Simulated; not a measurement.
# W2Al2B2, PBE0: a self-consistent calculation at fixed positions

Program: an electronic-structure code (development build), plane waves with its own PAW datasets. The cell is strained, with displaced atoms. It was generated, and needn't be a real material.

## Input

Lengths are in Å, energies in eV and positions fractional. Keys for the starting density, mixing and convergence are left out.

```yaml
crystal:
  lattice:
    - [3.146046, 0.028469, -0.038479]
    - [1.511196, -7.042578, -0.170819]
    - [0.037282, -0.067626, -3.159278]
  atoms:
    - { symbol: W, position: [0.887267, 0.193379, 0.755597], spin: 1.0 }
    - { symbol: W, position: [0.106941, 0.829496, 0.258686], spin: -1.0 }
    - { symbol: Al, position: [0.322508, 0.395986, 0.223933] }
    - { symbol: Al, position: [0.701963, 0.606224, 0.764057] }
    - { symbol: B, position: [0.461491, 0.090723, 0.303559] }
    - { symbol: B, position: [0.534263, 0.920044, 0.706119] }
kpoints:
  mp_grid: { grid: [4, 2, 3], shift: [0, 0, 0] }
magnetization:
  spin_polarized: true
scf:
  occupations: { method: fermi_dirac }
hamiltonian:
  pseudopotentials: { kind: paw }
  xc: pbe0
basis:
  ecutwfc: 420
```

## Result

The hybrid ran on the mesh above. Its free energy and density were then corrected to a 6×3×6 mesh, by adding the change that a PBE run showed between the two meshes.

- Free energy: -22155.8868 eV per cell, -3692.6478 eV per atom (its zero depends on the PAW datasets)
- Valence electrons: 40
- k-points at the start of the run: 14
- Spin: collinear
- Total spin moment of the cell: about 0.0 μB

Electrons near each atom are the smooth valence density's integral over a sphere (radii in Å: W 1.40, Al 1.40, B 1.15). The spheres may overlap, only waves up to 11 Å⁻¹ are summed, and the values aren't ionic charges. The spin moments are the program's own, from other spheres that don't overlap.

| Atom | Electrons | Spin moment, μB |
|---|---|---|
| W 1 | 12.78 | 0.04 |
| W 2 | 12.76 | -0.04 |
| Al 3 | 2.72 | 0.00 |
| Al 4 | 2.58 | 0.00 |
| B 5 | 3.33 | 0.00 |
| B 6 | 3.32 | 0.00 |

Long-wave Fourier components of the smooth valence density, as its integral over the cell times exp(-iG·r), in electrons:

| h k l | d, Å | Re | Im |
|---|---|---|---|
| 0 1 0 | 7.051 | 11.0 | -0.87 |
| 0 2 0 | 3.526 | -9.25 | 1.54 |
| 0 0 1 | 3.156 | -0.94 | 0.04 |
| 1 0 0 | 3.082 | 8.39 | 0.21 |
| 1 1 0 | 3.058 | 10.5 | -0.64 |
| 0 1 1 | 2.929 | 10.1 | -1.43 |
| 0 1 -1 | 2.836 | -11.5 | 0.31 |
| 1 -1 0 | 2.637 | -4.46 | -0.43 |
| 1 2 0 | 2.592 | -1.35 | 0.06 |
| 0 2 1 | 2.404 | 6.43 | -1.36 |
| 0 3 0 | 2.350 | -9.65 | 2.13 |
| 0 2 -1 | 2.303 | -6.29 | 0.70 |
| 1 1 1 | 2.234 | 4.98 | -0.43 |
| 1 0 1 | 2.221 | -5.89 | 0.17 |

This state isn't known to be the ground state.
